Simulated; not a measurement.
# CoF3, PBE +U: a self-consistent calculation at fixed positions

Program: an electronic-structure code (development build), plane waves with its own PAW datasets. The cell is a known structure type with other elements put in, at an estimated volume. It was generated, and needn't be a real material.

## Input

Lengths are in Å, energies in eV and positions fractional. Keys for the starting density, mixing and convergence are left out.

```yaml
crystal:
  lattice:
    - [3.74154845, 0.0, 0.0]
    - [0.0, 3.74154845, 0.0]
    - [0.0, 0.0, 3.74154845]
  atoms:
    - { symbol: Co, position: [0.0, 0.0, 0.0], spin: 4.0 }
    - { symbol: F, position: [0.5, 0.0, 0.0] }
    - { symbol: F, position: [0.0, 0.5, 0.0] }
    - { symbol: F, position: [0.0, 0.0, 0.5] }
kpoints:
  mp_grid: { grid: [5, 5, 5], shift: [0.0, 0.0, 0.0] }
magnetization:
  spin_polarized: true
scf:
  occupations: { method: fermi_dirac, width: 0.0262 }
hamiltonian:
  pseudopotentials: { kind: paw }
  xc: pbe
  hubbard:
    projectors: all-electron-ortho-atomic
    sites: [{ species: Co, l: d, u_eff: 5.39 }]
basis:
  ecutwfc: 420
```

## Result

- Free energy: -7547.5487 eV per cell, -1886.8872 eV per atom (its zero depends on the PAW datasets)
- Energy extrapolated to zero smearing: -7547.5487 eV per cell
- Valence electrons: 38
- k-points at the start of the run: 63 (the crystal's symmetry wasn't imposed)
- Spin: collinear
- Total spin moment of the cell: about 4.0 μB

Electrons near each atom are the smooth valence density's integral over a sphere (radii in Å: Co 1.39, F 0.96). The spheres may overlap, only waves up to 11 Å⁻¹ are summed, and the values aren't ionic charges. The spin moments are the program's own, from other spheres that don't overlap.

| Atom | Electrons | Spin moment, μB |
|---|---|---|
| Co 1 | 17.44 | 3.18 |
| F 2 | 6.77 | 0.19 |
| F 3 | 6.77 | 0.19 |
| F 4 | 6.78 | 0.16 |

Eigenvalues of the Hubbard occupation matrices (spin up; spin down):

- Co 1 3d: 0.99 0.99 1.00 1.00 1.00; 0.11 0.13 0.21 0.22 1.00

Long-wave Fourier components of the smooth valence density, as the integral over the cell of the density times exp(-iG·r), in electrons:

| h k l | d, Å | Re | Im |
|---|---|---|---|
| 0 0 1 | 3.741 | 19.2 | 0.00 |
| 0 1 0 | 3.741 | 19.3 | 0.00 |
| 1 0 0 | 3.741 | 19.3 | 0.00 |
| 0 1 1 | 2.646 | 6.27 | 0.00 |
| 0 1 -1 | 2.646 | 6.27 | 0.00 |
| 1 0 1 | 2.646 | 6.27 | 0.00 |
| 1 0 -1 | 2.646 | 6.27 | 0.00 |
| 1 1 0 | 2.646 | 6.39 | 0.00 |
| 1 -1 0 | 2.646 | 6.22 | 0.00 |
| 1 1 1 | 2.160 | -2.88 | 0.00 |
| 1 1 -1 | 2.160 | -2.88 | 0.00 |
| 1 -1 1 | 2.160 | -2.97 | 0.00 |
| 1 -1 -1 | 2.160 | -2.97 | 0.00 |
| 0 0 2 | 1.871 | 20.0 | 0.00 |

This state isn't known to be the ground state.
